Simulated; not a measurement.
# Se4Ho4, PBE: a self-consistent calculation at fixed positions

Program: an electronic-structure code (development build), plane waves with its own PAW datasets. The cell is strained, with displaced atoms. It was generated, and needn't be a real material.

## Input

Lengths are in Å, energies in eV and positions fractional. Keys for the starting density, mixing and convergence are left out.

```yaml
crystal:
  lattice:
    - [-2.899506, 2.916842, 5.728679]
    - [2.976399, -2.851862, 5.734635]
    - [2.954865, 2.901264, 0.035468]
  atoms:
    - { symbol: Se, position: [0.211679, 0.276163, 0.930006] }
    - { symbol: Se, position: [0.278277, 0.718431, 0.45822] }
    - { symbol: Se, position: [0.734162, 0.216583, 0.430017] }
    - { symbol: Se, position: [0.739156, 0.746517, 0.974162] }
    - { symbol: Ho, position: [0.959164, 0.987783, 0.938646] }
    - { symbol: Ho, position: [0.03185, 0.518757, 0.467341] }
    - { symbol: Ho, position: [0.472554, 0.010581, 0.421068] }
    - { symbol: Ho, position: [0.521485, 0.510029, 0.981277] }
kpoints:
  mp_grid: { grid: [3, 3, 4], shift: [0.0, 0.0, 0.5] }
magnetization:
  spin_polarized: false
scf:
  occupations: { method: fermi_dirac }
  lower_state_search: "off"
hamiltonian:
  pseudopotentials: { kind: paw }
  xc: pbe
basis:
  ecutwfc: 420
```

## Result

- Free energy: -67158.8340 eV per cell, -8394.8543 eV per atom (its zero depends on the PAW datasets)
- Energy extrapolated to zero smearing: -67157.4933 eV per cell
- Valence electrons: 148
- k-points at the start of the run: 18
- Spin: not polarised

Electrons near each atom are the smooth valence density's integral over a sphere (radii in Å: Se 1.40, Ho 1.40). The spheres may overlap, only waves up to 11 Å⁻¹ are summed, and the values aren't ionic charges.

| Atom | Electrons |
|---|---|
| Se 1 | 15.21 |
| Se 2 | 15.30 |
| Se 3 | 15.24 |
| Se 4 | 15.30 |
| Ho 5 | 19.05 |
| Ho 6 | 19.12 |
| Ho 7 | 19.02 |
| Ho 8 | 19.08 |

Long-wave Fourier components of the smooth valence density, as its integral over the cell times exp(-iG·r), in electrons:

| h k l | d, Å | Re | Im |
|---|---|---|---|
| 0 1 0 | 6.691 | -2.51 | 3.81 |
| 1 0 0 | 6.683 | -2.10 | 0.89 |
| 1 1 0 | 5.731 | -0.94 | 8.44 |
| 0 0 1 | 4.140 | 1.27 | -4.32 |
| 1 -1 0 | 4.117 | 0.13 | 11.2 |
| 0 1 1 | 3.561 | -1.12 | -0.01 |
| 1 0 -1 | 3.527 | 0.63 | 2.71 |
| 1 0 1 | 3.512 | 3.77 | 22.5 |
| 0 1 -1 | 3.482 | -2.12 | 3.10 |
| 1 2 0 | 3.467 | 3.62 | 4.24 |
| 2 1 0 | 3.464 | -8.81 | 23.4 |
| 1 1 1 | 3.384 | 10.8 | -4.97 |
| 0 2 0 | 3.345 | 13.3 | -11.0 |
| 2 0 0 | 3.341 | 9.53 | -2.74 |

This state isn't known to be the ground state.
